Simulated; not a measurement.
# Te2Rh2, r2SCAN0: a self-consistent calculation at fixed positions

Program: an electronic-structure code (development build), plane waves with its own PAW datasets. The cell is a known structure type with other elements put in, at an estimated volume. It was generated, and needn't be a real material.

## Input

Lengths are in Å, energies in eV and positions fractional. Keys for the starting density, mixing and convergence are left out.

```yaml
crystal:
  lattice:
    - [0.0, 3.954235, 0.0]
    - [3.42577306, -1.9771175, 0.0]
    - [-1.13928248, 1.9771175, -6.6479761]
  atoms:
    - { symbol: Te, position: [0.598, 0.902, 0.706] }
    - { symbol: Te, position: [0.402, 0.098, 0.294] }
    - { symbol: Rh, position: [0.87, 0.629, 0.889] }
    - { symbol: Rh, position: [0.13, 0.371, 0.111] }
kpoints:
  mp_grid: { grid: [3, 3, 2], shift: [0, 0, 0] }
magnetization:
  spin_polarized: false
scf:
  occupations: { method: fermi_dirac, width: 0.0907 }
hamiltonian:
  pseudopotentials: { kind: paw }
  xc: r2scan0
basis:
  ecutwfc: 500
```

## Result

The hybrid ran on the mesh above. Its free energy and density were then corrected to a 5×5×3 mesh, by adding the change that an r2SCAN run showed between the two meshes.

- Free energy: -26817.7863 eV per cell, -6704.4466 eV per atom (its zero depends on the PAW datasets)
- Valence electrons: 66
- k-points at the start of the run: 10
- Spin: not polarised

Electrons near each atom are the smooth valence density's integral over a sphere (radii in Å: Te 1.40, Rh 1.40). The spheres may overlap, only waves up to 11 Å⁻¹ are summed, and the values aren't ionic charges.

| Atom | Electrons |
|---|---|
| Te 1 | 14.09 |
| Te 2 | 14.09 |
| Rh 3 | 16.41 |
| Rh 4 | 16.41 |

Long-wave Fourier components of the smooth valence density, as the integral over the cell of the density times exp(-iG·r), in electrons:

| h k l | d, Å | Re | Im |
|---|---|---|---|
| 0 0 1 | 6.648 | 15.9 | 0.00 |
| 0 1 0 | 3.377 | 0.48 | 0.00 |
| 1 0 0 | 3.375 | -0.59 | 0.00 |
| 1 -1 1 | 3.375 | -0.60 | 0.00 |
| 0 0 2 | 3.324 | -13.4 | 0.00 |
| 0 1 -1 | 3.240 | 5.26 | 0.00 |
| 1 -1 0 | 3.239 | -5.40 | 0.00 |
| 1 0 1 | 3.239 | -5.40 | 0.00 |
| 0 1 1 | 2.824 | -34.0 | 0.00 |
| 1 0 -1 | 2.823 | 33.9 | 0.00 |
| 1 -1 2 | 2.823 | 33.9 | 0.00 |
| 1 0 2 | 2.599 | 4.91 | 0.00 |
| 1 -1 -1 | 2.599 | 4.92 | 0.00 |
| 0 1 -2 | 2.598 | -5.01 | 0.00 |

This state isn't known to be the ground state.
